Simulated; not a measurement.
# Tl2Ca4F2O6, r2SCAN: a self-consistent calculation at fixed positions

Program: an electronic-structure code (development build), plane waves with its own PAW datasets. The cell is a known structure type with other elements put in, at an estimated volume. It was generated, and needn't be a real material.

## Input

Lengths are in Å, energies in eV and positions fractional. Keys for the starting density, mixing and convergence are left out.

```yaml
crystal:
  lattice:
    - [3.775117, 0.0, 0.0]
    - [-1.887559, 3.269349, 0.0]
    - [0.0, 0.0, 18.110758]
  atoms:
    - { symbol: Tl, position: [0.66667, 0.33333, 0.75] }
    - { symbol: Tl, position: [0.33333, 0.66667, 0.25] }
    - { symbol: Ca, position: [0.33333, 0.66667, 0.60842] }
    - { symbol: Ca, position: [0.66667, 0.33333, 0.10842] }
    - { symbol: Ca, position: [0.33333, 0.66667, 0.89158] }
    - { symbol: Ca, position: [0.66667, 0.33333, 0.39158] }
    - { symbol: F, position: [0.0, 0.0, 0.5] }
    - { symbol: F, position: [0.0, 0.0, 0.0] }
    - { symbol: O, position: [0.66667, 0.33333, 0.6353] }
    - { symbol: O, position: [0.33333, 0.66667, 0.1353] }
    - { symbol: O, position: [0.66667, 0.33333, 0.8647] }
    - { symbol: O, position: [0.33333, 0.66667, 0.3647] }
    - { symbol: O, position: [0.33333, 0.66667, 0.75] }
    - { symbol: O, position: [0.66667, 0.33333, 0.25] }
kpoints:
  mp_grid: { grid: [6, 6, 1], shift: [0.0, 0.0, 0.5] }
magnetization:
  spin_polarized: false
scf:
  occupations: { method: fermi_dirac, width: 0.0668 }
  lower_state_search: "off"
hamiltonian:
  pseudopotentials: { kind: paw }
  xc: r2scan
basis:
  ecutwfc: 500
```

## Result

- Free energy: -35247.3067 eV per cell, -2517.6648 eV per atom (its zero depends on the PAW datasets)
- Energy extrapolated to zero smearing: -35247.3067 eV per cell
- Valence electrons: 116
- k-points at the start of the run: 7
- Spin: not polarised

Electrons near each atom are the smooth valence density's integral over a sphere (radii in Å: Tl 1.40, Ca 1.40, F 0.96, O 0.95). The spheres may overlap, only waves up to 11 Å⁻¹ are summed, and the values aren't ionic charges.

| Atom | Electrons |
|---|---|
| Tl 1 | 11.61 |
| Tl 2 | 11.61 |
| Ca 3 | 8.58 |
| Ca 4 | 8.58 |
| Ca 5 | 8.58 |
| Ca 6 | 8.58 |
| F 7 | 6.67 |
| F 8 | 6.67 |
| O 9 | 5.74 |
| O 10 | 5.74 |
| O 11 | 5.74 |
| O 12 | 5.74 |
| O 13 | 5.73 |
| O 14 | 5.73 |

Long-wave Fourier components of the smooth valence density, as its integral over the cell times exp(-iG·r), in electrons:

| h k l | d, Å | Re | Im |
|---|---|---|---|
| 0 0 2 | 9.055 | -17.2 | 0.00 |
| 0 0 4 | 4.528 | -5.50 | 0.00 |
| 0 1 0 | 3.269 | -22.5 | 0.00 |
| 1 0 0 | 3.269 | -22.5 | 0.00 |
| 1 -1 0 | 3.269 | -22.5 | 0.00 |
| 0 1 1 | 3.217 | 4.04 | 0.00 |
| 0 1 -1 | 3.217 | -4.04 | 0.00 |
| 1 0 1 | 3.217 | -4.04 | 0.00 |
| 1 0 -1 | 3.217 | 4.04 | 0.00 |
| 1 -1 1 | 3.217 | 4.04 | 0.00 |
| 1 -1 -1 | 3.217 | -4.04 | 0.00 |
| 0 1 2 | 3.075 | 21.9 | 0.00 |
| 0 1 -2 | 3.075 | 21.9 | 0.00 |
| 1 0 2 | 3.075 | 21.9 | 0.00 |

This state isn't known to be the ground state.
